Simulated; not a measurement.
# Nd3Pd3Mg3, r2SCAN: a self-consistent calculation at fixed positions

Program: an electronic-structure code (development build), plane waves with its own PAW datasets. The cell is a known structure type with other elements put in, at an estimated volume. It was generated, and needn't be a real material.

## Input

Lengths are in Å, energies in eV and positions fractional. Keys for the starting density, mixing and convergence are left out.

```yaml
crystal:
  lattice:
    - [3.828027, 6.630335, 0.0]
    - [-3.828027, 6.630335, 0.0]
    - [0.0, 0.0, 4.094637]
  atoms:
    - { symbol: Nd, position: [0.58362, 0.41638, 0.5] }
    - { symbol: Nd, position: [0.41638, 0.0, 0.5] }
    - { symbol: Nd, position: [0.0, 0.58362, 0.5] }
    - { symbol: Pd, position: [0.0, 0.0, 0.5] }
    - { symbol: Mg, position: [0.2375, 0.7625, 0.0] }
    - { symbol: Mg, position: [0.7625, 0.0, 0.0] }
    - { symbol: Mg, position: [0.0, 0.2375, 0.0] }
    - { symbol: Pd, position: [0.3333, 0.3334, 0.0] }
    - { symbol: Pd, position: [0.6667, 0.6666, 0.0] }
kpoints:
  mp_grid: { grid: [3, 3, 5], shift: [0.0, 0.0, 0.5] }
magnetization:
  spin_polarized: false
scf:
  occupations: { method: fermi_dirac }
hamiltonian:
  pseudopotentials: { kind: paw }
  xc: r2scan
basis:
  ecutwfc: 500
```

## Result

- Free energy: -48769.3620 eV per cell, -5418.8180 eV per atom (its zero depends on the PAW datasets)
- Energy extrapolated to zero smearing: -48768.7920 eV per cell
- Valence electrons: 126
- k-points at the start of the run: 23 (the crystal's symmetry wasn't imposed)
- Spin: not polarised

Electrons near each atom are the smooth valence density's integral over a sphere (radii in Å: Nd 1.40, Pd 1.40, Mg 1.40). The spheres may overlap, only waves up to 11 Å⁻¹ are summed, and the values aren't ionic charges.

| Atom | Electrons |
|---|---|
| Nd 1 | 11.49 |
| Nd 2 | 11.49 |
| Nd 3 | 11.49 |
| Pd 4 | 17.38 |
| Mg 5 | 9.02 |
| Mg 6 | 9.02 |
| Mg 7 | 9.02 |
| Pd 8 | 17.33 |
| Pd 9 | 17.33 |

Long-wave Fourier components of the smooth valence density, as its integral over the cell times exp(-iG·r), in electrons:

| h k l | d, Å | Re | Im |
|---|---|---|---|
| 1 0 0 | 6.630 | 2.07 | 0.00 |
| 0 1 0 | 6.630 | 2.05 | 0.00 |
| 1 1 0 | 6.630 | 2.07 | 0.00 |
| 0 0 1 | 4.095 | 11.6 | 0.00 |
| 1 -1 0 | 3.828 | 24.2 | -1.32 |
| 2 1 0 | 3.828 | 24.2 | 1.32 |
| 1 2 0 | 3.828 | 24.2 | -1.32 |
| 0 1 1 | 3.484 | -11.7 | 0.00 |
| 0 1 -1 | 3.484 | -11.7 | 0.00 |
| 1 0 1 | 3.484 | -11.7 | 0.00 |
| 1 0 -1 | 3.484 | -11.7 | 0.00 |
| 1 1 1 | 3.484 | -11.7 | -0.01 |
| 1 1 -1 | 3.484 | -11.7 | 0.01 |
| 2 0 0 | 3.315 | 7.38 | 0.00 |

This state isn't known to be the ground state.
